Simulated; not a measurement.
# Cu2F6Na2, PBE: a self-consistent calculation at fixed positions

Program: an electronic-structure code (development build), plane waves with its own PAW datasets. The cell is a known structure type with other elements put in, at an estimated volume. It was generated, and needn't be a real material.

## Input

Lengths are in Å, energies in eV and positions fractional. Keys for the starting density, mixing and convergence are left out.

```yaml
crystal:
  lattice:
    - [4.10801634, 0.0, 0.0]
    - [0.0, 4.10801634, 0.0]
    - [0.0, 0.0, 8.21603267]
  atoms:
    - { symbol: Cu, position: [0.0, 0.0, 0.0], spin: 1.0 }
    - { symbol: Cu, position: [0.0, 0.0, 0.5], spin: -1.0 }
    - { symbol: F, position: [0.5, 0.0, 0.0] }
    - { symbol: F, position: [0.5, 0.0, 0.5] }
    - { symbol: F, position: [0.0, 0.5, 0.0] }
    - { symbol: F, position: [0.0, 0.5, 0.5] }
    - { symbol: F, position: [0.0, 0.0, 0.25] }
    - { symbol: F, position: [0.0, 0.0, 0.75] }
    - { symbol: Na, position: [0.5, 0.5, 0.25] }
    - { symbol: Na, position: [0.5, 0.5, 0.75] }
kpoints:
  mp_grid: { grid: [5, 5, 3], shift: [0.5, 0.5, 0.5] }
magnetization:
  spin_polarized: true
scf:
  occupations: { method: fermi_dirac }
hamiltonian:
  pseudopotentials: { kind: paw }
  xc: pbe
basis:
  ecutwfc: 420
```

## Result

- Free energy: -21076.3757 eV per cell, -2107.6376 eV per atom (its zero depends on the PAW datasets)
- Energy extrapolated to zero smearing: -21076.3277 eV per cell
- Valence electrons: 98
- k-points at the start of the run: 12
- Spin: collinear
- Total spin moment of the cell: about 0.0 μB

Electrons near each atom are the smooth valence density's integral over a sphere (radii in Å: Cu 1.40, F 0.96, Na 1.40). The spheres may overlap, only waves up to 11 Å⁻¹ are summed, and the values aren't ionic charges. The spin moments are the program's own, from other spheres that don't overlap.

| Atom | Electrons | Spin moment, μB |
|---|---|---|
| Cu 1 | 18.50 | 0.57 |
| Cu 2 | 18.50 | -0.57 |
| F 3 | 6.67 | 0.07 |
| F 4 | 6.67 | -0.07 |
| F 5 | 6.67 | 0.07 |
| F 6 | 6.67 | -0.07 |
| F 7 | 6.67 | 0.00 |
| F 8 | 6.67 | 0.00 |
| Na 9 | 8.05 | 0.00 |
| Na 10 | 8.05 | 0.00 |

Long-wave Fourier components of the smooth valence density, as the integral over the cell of the density times exp(-iG·r), in electrons:

| h k l | d, Å | Re | Im |
|---|---|---|---|
| 0 1 0 | 4.108 | 29.8 | 0.00 |
| 1 0 0 | 4.108 | 29.8 | 0.00 |
| 0 0 2 | 4.108 | 29.9 | 0.00 |
| 1 1 0 | 2.905 | 30.6 | 0.00 |
| 1 -1 0 | 2.905 | 30.6 | 0.00 |
| 0 1 2 | 2.905 | 30.6 | 0.00 |
| 0 1 -2 | 2.905 | 30.6 | 0.00 |
| 1 0 2 | 2.905 | 30.6 | 0.00 |
| 1 0 -2 | 2.905 | 30.6 | 0.00 |
| 1 1 2 | 2.372 | -14.4 | 0.00 |
| 1 1 -2 | 2.372 | -14.4 | 0.00 |
| 1 -1 2 | 2.372 | -14.4 | 0.00 |
| 1 -1 -2 | 2.372 | -14.4 | 0.00 |
| 0 2 0 | 2.054 | 58.7 | 0.00 |

This state isn't known to be the ground state.
